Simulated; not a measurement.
# NiMn3N, PBEsol: a self-consistent calculation at fixed positions

Program: an electronic-structure code (development build), plane waves with its own PAW datasets. The cell is strained, with displaced atoms. It was generated, and needn't be a real material.

## Input

Lengths are in Å, energies in eV and positions fractional. Keys for the starting density, mixing and convergence are left out.

```yaml
crystal:
  lattice:
    - [3.914409, 0.014091, 0.052044]
    - [0.014091, 3.902031, 0.019147]
    - [0.052044, 0.019147, 3.937284]
  atoms:
    - { symbol: Ni, position: [0.011874, 0.970068, 0.996952] }
    - { symbol: Mn, position: [0.096261, 0.5164, 0.491084] }
    - { symbol: Mn, position: [0.478181, 0.968911, 0.479152] }
    - { symbol: Mn, position: [0.480556, 0.505942, 0.009005] }
    - { symbol: "N", position: [0.518461, 0.479768, 0.532011] }
kpoints:
  mp_grid: { grid: [5, 5, 5], shift: [0.0, 0.0, 0.0] }
magnetization:
  spin_polarized: false
scf:
  occupations: { method: gaussian, width: 0.0191 }
  lower_state_search: "off"
hamiltonian:
  pseudopotentials: { kind: paw }
  xc: pbesol
basis:
  ecutwfc: 420
```

## Result

- Free energy: -17788.4149 eV per cell, -3557.6830 eV per atom (its zero depends on the PAW datasets)
- Energy extrapolated to zero smearing: -17788.4145 eV per cell
- Valence electrons: 68
- k-points at the start of the run: 63
- Spin: not polarised

Electrons near each atom are the smooth valence density's integral over a sphere (radii in Å: Ni 1.38, Mn 1.40, N 1.02). The spheres may overlap, only waves up to 11 Å⁻¹ are summed, and the values aren't ionic charges.

| Atom | Electrons |
|---|---|
| Ni 1 | 17.45 |
| Mn 2 | 15.43 |
| Mn 3 | 14.98 |
| Mn 4 | 14.97 |
| N 5 | 5.27 |

Long-wave Fourier components of the smooth valence density, as the integral over the cell of the density times exp(-iG·r), in electrons:

| h k l | d, Å | Re | Im |
|---|---|---|---|
| 0 0 1 | 3.936 | -0.47 | -1.86 |
| 1 0 0 | 3.913 | -2.58 | -10.6 |
| 0 1 0 | 3.902 | -1.03 | 6.36 |
| 1 0 1 | 2.813 | 7.26 | 5.53 |
| 0 1 1 | 2.784 | 6.52 | -0.27 |
| 1 1 0 | 2.773 | 9.09 | 5.59 |
| 0 1 -1 | 2.758 | 5.76 | 0.81 |
| 1 -1 0 | 2.753 | 6.81 | 2.81 |
| 1 0 -1 | 2.739 | 8.41 | 3.44 |
| 1 1 1 | 2.295 | 31.7 | 0.88 |
| 1 -1 1 | 2.269 | 33.2 | -3.88 |
| 1 -1 -1 | 2.244 | 31.8 | -7.30 |
| 1 1 -1 | 2.240 | 31.2 | -2.39 |
| 0 0 2 | 1.968 | 33.8 | 1.48 |

This state isn't known to be the ground state. Spin polarisation was switched off, and a magnetic state may lie much lower.
